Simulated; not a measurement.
# Ge2Zr2S2, a composed functional: a self-consistent calculation at fixed positions

Program: an electronic-structure code (development build), plane waves with its own PAW datasets. The cell matches entry 1538435 of the Crystallography Open Database, at 1.009 times its volume per atom.

## Input

Lengths are in Å, energies in eV and positions fractional. Keys for the starting density, mixing and convergence are left out.

```yaml
crystal:
  lattice:
    - [3.621228, 0.0, 0.0]
    - [0.0, 3.621228, 0.0]
    - [0.0, 0.0, 8.024881]
  atoms:
    - { symbol: Ge, position: [0.0, 0.0, 0.0] }
    - { symbol: Ge, position: [0.5, 0.5, 0.0] }
    - { symbol: Zr, position: [0.0, 0.5, 0.277] }
    - { symbol: Zr, position: [0.5, 0.0, 0.723] }
    - { symbol: S, position: [0.0, 0.5, 0.622] }
    - { symbol: S, position: [0.5, 0.0, 0.378] }
kpoints:
  mp_grid: { grid: [5, 5, 3], shift: [0.5, 0.5, 0.5] }
magnetization:
  spin_polarized: false
scf:
  occupations: { method: fermi_dirac }
  lower_state_search: "off"
hamiltonian:
  pseudopotentials: { kind: paw }
  xc: { exchange: { rpw86: 0.35, b88: 0.65 }, correlation: pbe }
basis:
  ecutwfc: 420
```

## Result

- Free energy: -18864.0776 eV per cell, -3144.0129 eV per atom (its zero depends on the PAW datasets)
- Energy extrapolated to zero smearing: -18864.0414 eV per cell
- Valence electrons: 64
- k-points at the start of the run: 12
- Spin: not polarised

Electrons near each atom are the smooth valence density's integral over a sphere (radii in Å: Ge 1.40, Zr 1.40, S 1.32). The spheres may overlap, only waves up to 11 Å⁻¹ are summed, and the values aren't ionic charges.

| Atom | Electrons |
|---|---|
| Ge 1 | 13.28 |
| Ge 2 | 13.28 |
| Zr 3 | 10.03 |
| Zr 4 | 10.03 |
| S 5 | 5.48 |
| S 6 | 5.48 |

Long-wave Fourier components of the smooth valence density, as its integral over the cell times exp(-iG·r), in electrons:

| h k l | d, Å | Re | Im |
|---|---|---|---|
| 0 0 1 | 8.025 | 15.0 | 0.00 |
| 0 0 2 | 4.012 | 7.88 | 0.00 |
| 0 1 1 | 3.301 | 0.00 | 8.65 |
| 0 1 -1 | 3.301 | 0.00 | -8.65 |
| 1 0 1 | 3.301 | 0.00 | -8.65 |
| 1 0 -1 | 3.301 | 0.00 | 8.65 |
| 0 1 2 | 2.688 | 0.00 | 0.97 |
| 0 1 -2 | 2.688 | 0.00 | -0.97 |
| 1 0 2 | 2.688 | 0.00 | -0.97 |
| 1 0 -2 | 2.688 | 0.00 | 0.97 |
| 0 0 3 | 2.675 | 25.6 | 0.00 |
| 1 1 0 | 2.561 | 4.14 | 0.00 |
| 1 -1 0 | 2.561 | 4.14 | 0.00 |
| 1 1 1 | 2.439 | 21.0 | 0.00 |

This state isn't known to be the ground state.
